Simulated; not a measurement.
# CaPd5, PBEsol: a self-consistent calculation at fixed positions

Program: an electronic-structure code (development build), plane waves with its own PAW datasets. The cell is strained, with displaced atoms. It was generated, and needn't be a real material.

## Input

Lengths are in Å, energies in eV and positions fractional. Keys for the starting density, mixing and convergence are left out.

```yaml
crystal:
  lattice:
    - [2.537815, 4.516937, -0.046486]
    - [-2.556089, 4.527488, 0.071253]
    - [-0.096625, 0.011735, 4.219847]
  atoms:
    - { symbol: Ca, position: [0.995934, 0.012056, 0.003521] }
    - { symbol: Pd, position: [0.512506, 0.485942, 0.496005] }
    - { symbol: Pd, position: [0.507499, 0.993445, 0.502811] }
    - { symbol: Pd, position: [0.008231, 0.485124, 0.484551] }
    - { symbol: Pd, position: [0.336807, 0.352067, 0.005687] }
    - { symbol: Pd, position: [0.669417, 0.643771, 0.0091] }
kpoints:
  mp_grid: { grid: [4, 4, 4], shift: [0.5, 0.0, 0.0] }
magnetization:
  spin_polarized: false
scf:
  occupations: { method: fermi_dirac }
  lower_state_search: "off"
hamiltonian:
  pseudopotentials: { kind: paw }
  xc: pbesol
basis:
  ecutwfc: 420
```

## Result

- Free energy: -36328.5487 eV per cell, -6054.7581 eV per atom (its zero depends on the PAW datasets)
- Energy extrapolated to zero smearing: -36328.4814 eV per cell
- Valence electrons: 100
- k-points at the start of the run: 32
- Spin: not polarised

Electrons near each atom are the smooth valence density's integral over a sphere (radii in Å: Ca 1.40, Pd 1.40). The spheres may overlap, only waves up to 11 Å⁻¹ are summed, and the values aren't ionic charges.

| Atom | Electrons |
|---|---|
| Ca 1 | 8.53 |
| Pd 2 | 17.67 |
| Pd 3 | 17.57 |
| Pd 4 | 17.65 |
| Pd 5 | 17.59 |
| Pd 6 | 17.60 |

Long-wave Fourier components of the smooth valence density, as its integral over the cell times exp(-iG·r), in electrons:

| h k l | d, Å | Re | Im |
|---|---|---|---|
| 1 1 0 | 4.522 | -18.5 | -0.69 |
| 0 1 0 | 4.443 | -24.9 | -2.85 |
| 1 0 0 | 4.428 | -21.9 | 1.56 |
| 0 0 1 | 4.216 | -7.02 | -2.98 |
| 0 1 1 | 3.126 | 3.03 | 3.25 |
| 1 0 -1 | 3.112 | 5.55 | 0.13 |
| 1 1 1 | 3.092 | 8.22 | 1.03 |
| 1 1 -1 | 3.076 | 8.75 | -0.85 |
| 1 0 1 | 2.998 | 5.74 | -1.12 |
| 0 1 -1 | 2.995 | 2.83 | -1.15 |
| 1 2 0 | 2.598 | 14.2 | -0.47 |
| 2 1 0 | 2.590 | 14.8 | -0.38 |
| 1 -1 0 | 2.545 | 14.4 | 0.51 |
| 2 2 0 | 2.261 | 17.9 | 0.54 |

This state isn't known to be the ground state.
